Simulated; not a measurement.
# LiCs2F6Ga, PBE: a self-consistent calculation at fixed positions

Program: an electronic-structure code (development build), plane waves with its own PAW datasets. The cell is strained, with displaced atoms. It was generated, and needn't be a real material.

## Input

Lengths are in Å, energies in eV and positions fractional. Keys for the starting density, mixing and convergence are left out.

```yaml
crystal:
  lattice:
    - [2.868511, 5.298332, -0.092113]
    - [-3.235662, 5.510307, -0.066158]
    - [-0.021124, -0.074372, 5.383003]
  atoms:
    - { symbol: Li, position: [0.002257, 0.006707, 0.471115] }
    - { symbol: Cs, position: [0.316787, 0.346405, 0.266098] }
    - { symbol: Cs, position: [0.680266, 0.654748, 0.719346] }
    - { symbol: F, position: [0.12613, 0.167761, 0.736502] }
    - { symbol: F, position: [0.678636, 0.15342, 0.767248] }
    - { symbol: F, position: [0.112713, 0.735815, 0.744069] }
    - { symbol: F, position: [0.274724, 0.86095, 0.218873] }
    - { symbol: F, position: [0.888423, 0.863996, 0.241951] }
    - { symbol: F, position: [0.875109, 0.274237, 0.233335] }
    - { symbol: Ga, position: [0.012611, 0.008894, 0.997545] }
kpoints:
  mp_grid: { grid: [4, 4, 4], shift: [0.5, 0.0, 0.5] }
magnetization:
  spin_polarized: false
scf:
  occupations: { method: fermi_dirac }
  lower_state_search: "off"
hamiltonian:
  pseudopotentials: { kind: paw }
  xc: pbe
basis:
  ecutwfc: 420
```

## Result

- Free energy: -20190.0544 eV per cell, -2019.0054 eV per atom (its zero depends on the PAW datasets)
- Energy extrapolated to zero smearing: -20190.0544 eV per cell
- Valence electrons: 76
- k-points at the start of the run: 32
- Spin: not polarised

Electrons near each atom are the smooth valence density's integral over a sphere (radii in Å: Li 1.40, Cs 1.40, F 0.96, Ga 1.40). The spheres may overlap, only waves up to 11 Å⁻¹ are summed, and the values aren't ionic charges.

| Atom | Electrons |
|---|---|
| Li 1 | 3.72 |
| Cs 2 | 6.70 |
| Cs 3 | 6.70 |
| F 4 | 6.68 |
| F 5 | 6.67 |
| F 6 | 6.69 |
| F 7 | 6.76 |
| F 8 | 6.73 |
| F 9 | 6.72 |
| Ga 10 | 12.79 |

Long-wave Fourier components of the smooth valence density, as its integral over the cell times exp(-iG·r), in electrons:

| h k l | d, Å | Re | Im |
|---|---|---|---|
| 0 1 0 | 5.469 | 20.5 | -1.80 |
| 1 1 0 | 5.393 | 20.7 | -0.48 |
| 0 0 1 | 5.381 | 9.14 | -0.17 |
| 1 0 0 | 5.155 | 23.7 | -1.54 |
| 1 1 -1 | 3.865 | 10.1 | 1.82 |
| 0 1 -1 | 3.847 | 9.44 | 0.56 |
| 0 1 1 | 3.824 | 9.76 | -1.79 |
| 1 0 -1 | 3.764 | 10.7 | 1.55 |
| 1 1 1 | 3.755 | 9.54 | -3.93 |
| 1 0 1 | 3.683 | 5.40 | -2.55 |
| 1 2 0 | 3.194 | 9.28 | 1.44 |
| 1 -1 0 | 3.047 | 9.14 | -2.07 |
| 2 1 0 | 3.007 | 8.89 | -2.41 |
| 1 2 -1 | 2.772 | 8.44 | -0.21 |

This state isn't known to be the ground state.
